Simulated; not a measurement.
# Sr2H2Ag2, PBE with spin-orbit coupling: a self-consistent calculation at fixed positions

Program: an electronic-structure code (development build), plane waves with its own PAW datasets. The cell is a known structure type with other elements put in, at an estimated volume. It was generated, and needn't be a real material.

## Input

Lengths are in Å, energies in eV and positions fractional. Keys for the starting density, mixing and convergence are left out.

```yaml
crystal:
  lattice:
    - [4.027421, 0.0, 0.0]
    - [0.0, 4.027421, 0.0]
    - [0.0, 0.0, 6.901715]
  atoms:
    - { symbol: Sr, position: [0.0, 0.5, 0.155] }
    - { symbol: Sr, position: [0.5, 0.0, 0.845] }
    - { symbol: H, position: [0.0, 0.0, 0.0] }
    - { symbol: H, position: [0.5, 0.5, 0.0] }
    - { symbol: Ag, position: [0.0, 0.5, 0.68] }
    - { symbol: Ag, position: [0.5, 0.0, 0.32] }
kpoints:
  mp_grid: { grid: [5, 5, 3], shift: [0.5, 0.5, 0.0] }
magnetization:
  noncollinear: true
  spin_orbit: true
scf:
  occupations: { method: fermi_dirac, width: 0.0774 }
hamiltonian:
  pseudopotentials: { kind: paw_fr }
  xc: pbe
basis:
  ecutwfc: 420
```

## Result

- Free energy: -22307.7936 eV per cell, -3717.9656 eV per atom (its zero depends on the PAW datasets)
- Energy extrapolated to zero smearing: -22307.7928 eV per cell
- Valence electrons: 60
- k-points at the start of the run: 12
- Spin: spinor wavefunctions, with every site's spin moment under 0.01 μB

Electrons near each atom are the smooth valence density's integral over a sphere (radii in Å: Sr 1.40, H 0.66, Ag 1.40). The spheres may overlap, only waves up to 11 Å⁻¹ are summed, and the values aren't ionic charges.

| Atom | Electrons |
|---|---|
| Sr 1 | 8.20 |
| Sr 2 | 8.20 |
| H 3 | 0.70 |
| H 4 | 0.70 |
| Ag 5 | 18.05 |
| Ag 6 | 18.05 |

Long-wave Fourier components of the smooth valence density, as its integral over the cell times exp(-iG·r), in electrons:

| h k l | d, Å | Re | Im |
|---|---|---|---|
| 0 0 1 | 6.902 | -3.50 | 0.00 |
| 0 1 1 | 3.478 | 0.00 | -16.2 |
| 0 1 -1 | 3.478 | 0.00 | 16.2 |
| 1 0 1 | 3.478 | 0.00 | 16.2 |
| 1 0 -1 | 3.478 | 0.00 | -16.2 |
| 0 0 2 | 3.451 | -19.9 | 0.00 |
| 1 1 0 | 2.848 | -31.5 | 0.00 |
| 1 -1 0 | 2.848 | -31.5 | 0.00 |
| 1 1 1 | 2.632 | 6.68 | 0.00 |
| 1 1 -1 | 2.632 | 6.68 | 0.00 |
| 1 -1 1 | 2.632 | 6.68 | 0.00 |
| 1 -1 -1 | 2.632 | 6.68 | 0.00 |
| 0 1 2 | 2.620 | 0.00 | 24.7 |
| 0 1 -2 | 2.620 | 0.00 | -24.7 |

This state isn't known to be the ground state.
